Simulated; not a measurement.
# TaPb3, r2SCAN: a self-consistent calculation at fixed positions

Program: an electronic-structure code (development build), plane waves with its own PAW datasets. The cell is a known structure type with other elements put in, then strained and with its atoms displaced. It was generated, and needn't be a real material.

## Input

Lengths are in Å, energies in eV and positions fractional. Keys for the starting density, mixing and convergence are left out.

```yaml
crystal:
  lattice:
    - [4.754314, -0.057233, 0.035187]
    - [-0.057233, 4.887783, 0.137868]
    - [0.035187, 0.137868, 4.876068]
  atoms:
    - { symbol: Ta, position: [0.065978, 0.051168, 0.973088] }
    - { symbol: Pb, position: [0.981457, 0.42553, 0.548287] }
    - { symbol: Pb, position: [0.429256, 0.127309, 0.497685] }
    - { symbol: Pb, position: [0.408301, 0.501016, 0.063388] }
kpoints:
  mp_grid: { grid: [4, 4, 4], shift: [0.0, 0.5, 0.0] }
magnetization:
  spin_polarized: false
scf:
  occupations: { method: fermi_dirac }
  lower_state_search: "off"
hamiltonian:
  pseudopotentials: { kind: paw }
  xc: r2scan
basis:
  ecutwfc: 500
```

## Result

- Free energy: -45701.3078 eV per cell, -11425.3269 eV per atom (its zero depends on the PAW datasets)
- Energy extrapolated to zero smearing: -45701.2476 eV per cell
- Valence electrons: 55
- k-points at the start of the run: 32
- Spin: not polarised

Electrons near each atom are the smooth valence density's integral over a sphere (radii in Å: Ta 1.40, Pb 1.40). The spheres may overlap, only waves up to 11 Å⁻¹ are summed, and the values aren't ionic charges.

| Atom | Electrons |
|---|---|
| Ta 1 | 11.02 |
| Pb 2 | 12.27 |
| Pb 3 | 12.30 |
| Pb 4 | 12.20 |

Long-wave Fourier components of the smooth valence density, as its integral over the cell times exp(-iG·r), in electrons:

| h k l | d, Å | Re | Im |
|---|---|---|---|
| 0 1 0 | 4.881 | -3.63 | -15.6 |
| 0 0 1 | 4.870 | -1.52 | 0.56 |
| 1 0 0 | 4.753 | 0.83 | -13.1 |
| 0 1 1 | 3.550 | 2.01 | 9.87 |
| 1 -1 0 | 3.447 | 3.84 | -1.21 |
| 1 0 1 | 3.428 | -1.88 | 1.93 |
| 1 0 -1 | 3.375 | 1.29 | -11.2 |
| 1 1 0 | 3.364 | -2.53 | -2.38 |
| 0 1 -1 | 3.354 | -1.15 | 5.09 |
| 1 -1 -1 | 2.853 | 19.4 | 10.6 |
| 1 1 1 | 2.835 | 25.4 | -2.60 |
| 1 -1 1 | 2.776 | 20.2 | 4.12 |
| 1 1 -1 | 2.705 | 17.5 | 3.61 |
| 0 2 0 | 2.440 | 12.8 | -4.27 |

This state isn't known to be the ground state.
